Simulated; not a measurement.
# Co2Ta4, PBE +U: a self-consistent calculation at fixed positions

Program: an electronic-structure code (development build), plane waves with its own PAW datasets. The cell matches entry 1524529 of the Crystallography Open Database, at 1.030 times its volume per atom.

## Input

Lengths are in Å, energies in eV and positions fractional. Keys for the starting density, mixing and convergence are left out.

```yaml
crystal:
  lattice:
    - [0.0, 0.0, 5.018581]
    - [3.088513, -3.088513, 2.50929]
    - [3.088513, 3.088513, -2.50929]
  atoms:
    - { symbol: Co, position: [0.25, 0.0, 0.0] }
    - { symbol: Co, position: [0.75, 0.0, 0.0] }
    - { symbol: Ta, position: [0.6602, 0.5, 0.8204] }
    - { symbol: Ta, position: [0.1602, 0.1796, 0.5] }
    - { symbol: Ta, position: [0.3398, 0.5, 0.1796] }
    - { symbol: Ta, position: [0.8398, 0.8204, 0.5] }
kpoints:
  mp_grid: { grid: [5, 4, 4], shift: [0.5, 0.5, 0.5] }
magnetization:
  spin_polarized: false
scf:
  occupations: { method: fermi_dirac, width: 0.0234 }
  lower_state_search: "off"
hamiltonian:
  pseudopotentials: { kind: paw }
  xc: pbe
  hubbard:
    projectors: all-electron-ortho-atomic
    sites: [{ species: Ta, l: d, u_eff: 6.99 }]
basis:
  ecutwfc: 420
```

## Result

- Free energy: -49949.6232 eV per cell, -8324.9372 eV per atom (its zero depends on the PAW datasets)
- Energy extrapolated to zero smearing: -49949.6171 eV per cell
- Valence electrons: 86
- k-points at the start of the run: 26
- Spin: not polarised

Electrons near each atom are the smooth valence density's integral over a sphere (radii in Å: Co 1.39, Ta 1.40). The spheres may overlap, only waves up to 11 Å⁻¹ are summed, and the values aren't ionic charges.

| Atom | Electrons |
|---|---|
| Co 1 | 17.33 |
| Co 2 | 17.33 |
| Ta 3 | 11.21 |
| Ta 4 | 11.21 |
| Ta 5 | 11.21 |
| Ta 6 | 11.21 |

Eigenvalues of the Hubbard occupation matrices (for one spin):

- Ta 3 5d: 0.25 0.28 0.44 0.49 0.53
- Ta 4 5d: 0.25 0.28 0.44 0.49 0.53
- Ta 5 5d: 0.25 0.28 0.44 0.49 0.53
- Ta 6 5d: 0.25 0.28 0.44 0.49 0.53

Long-wave Fourier components of the smooth valence density, as its integral over the cell times exp(-iG·r), in electrons:

| h k l | d, Å | Re | Im |
|---|---|---|---|
| 0 0 1 | 4.368 | 18.8 | 0.00 |
| 0 1 0 | 4.368 | 18.8 | 0.00 |
| 0 1 1 | 3.088 | 14.2 | 0.00 |
| 0 1 -1 | 3.088 | 14.2 | 0.00 |
| 2 1 -1 | 2.509 | -2.43 | 0.00 |
| 1 0 1 | 2.420 | -14.8 | 0.00 |
| 1 1 1 | 2.420 | 14.8 | 0.00 |
| 1 2 0 | 2.420 | -14.8 | 0.00 |
| 1 2 -1 | 2.420 | 14.7 | 0.00 |
| 1 -1 0 | 2.420 | 14.8 | 0.00 |
| 1 -1 -1 | 2.420 | -14.8 | 0.00 |
| 1 0 -2 | 2.420 | 14.8 | 0.00 |
| 1 1 -2 | 2.420 | -14.7 | 0.00 |
| 0 0 2 | 2.184 | 23.6 | 0.00 |

A later search on this cell and these settings reached a lower state, so the state above isn't the ground state.
